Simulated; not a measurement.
# ZrB2, a composed functional: a self-consistent calculation at fixed positions

Program: an electronic-structure code (development build), plane waves with its own PAW datasets. The cell is a known structure type with other elements put in, at an estimated volume. It was generated, and needn't be a real material.

## Input

Lengths are in Å, energies in eV and positions fractional. Keys for the starting density, mixing and convergence are left out.

```yaml
crystal:
  lattice:
    - [3.064286, 0.0, 0.0]
    - [-1.532143, 2.65375, 0.0]
    - [0.0, 0.0, 3.396087]
  atoms:
    - { symbol: Zr, position: [0.0, 0.0, 0.0] }
    - { symbol: B, position: [0.3333, 0.6667, 0.5] }
    - { symbol: B, position: [0.6666, 0.3333, 0.5] }
kpoints:
  mp_grid: { grid: [7, 7, 5], shift: [0.0, 0.0, 0.5] }
magnetization:
  spin_polarized: false
scf:
  occupations: { method: fermi_dirac }
  lower_state_search: "off"
hamiltonian:
  pseudopotentials: { kind: paw }
  xc: { exchange: { b88: 0.35, pbe: 0.65 }, correlation: pbe }
basis:
  ecutwfc: 420
```

## Result

- Free energy: -4503.8048 eV per cell, -1501.2683 eV per atom (its zero depends on the PAW datasets)
- Energy extrapolated to zero smearing: -4503.8008 eV per cell
- Valence electrons: 18
- k-points at the start of the run: 48
- Spin: not polarised

Electrons near each atom are the smooth valence density's integral over a sphere (radii in Å: Zr 1.40, B 1.15). The spheres may overlap, only waves up to 11 Å⁻¹ are summed, and the values aren't ionic charges.

| Atom | Electrons |
|---|---|
| Zr 1 | 10.67 |
| B 2 | 3.49 |
| B 3 | 3.49 |

Long-wave Fourier components of the smooth valence density, as its integral over the cell times exp(-iG·r), in electrons:

| h k l | d, Å | Re | Im |
|---|---|---|---|
| 0 0 1 | 3.396 | 3.52 | 0.00 |
| 0 1 0 | 2.654 | 3.89 | 0.00 |
| 1 0 0 | 2.654 | 3.89 | 0.00 |
| 1 -1 0 | 2.654 | 3.89 | 0.00 |
| 0 1 1 | 2.091 | 4.09 | 0.00 |
| 0 1 -1 | 2.091 | 4.09 | 0.00 |
| 1 0 1 | 2.091 | 4.09 | 0.00 |
| 1 0 -1 | 2.091 | 4.09 | 0.00 |
| 1 -1 1 | 2.091 | 4.09 | 0.00 |
| 1 -1 -1 | 2.091 | 4.09 | 0.00 |
| 0 0 2 | 1.698 | 2.58 | 0.00 |
| 1 1 0 | 1.532 | 1.66 | 0.00 |
| 1 -2 0 | 1.532 | 1.66 | 0.00 |
| 2 -1 0 | 1.532 | 1.66 | 0.00 |

This state isn't known to be the ground state.
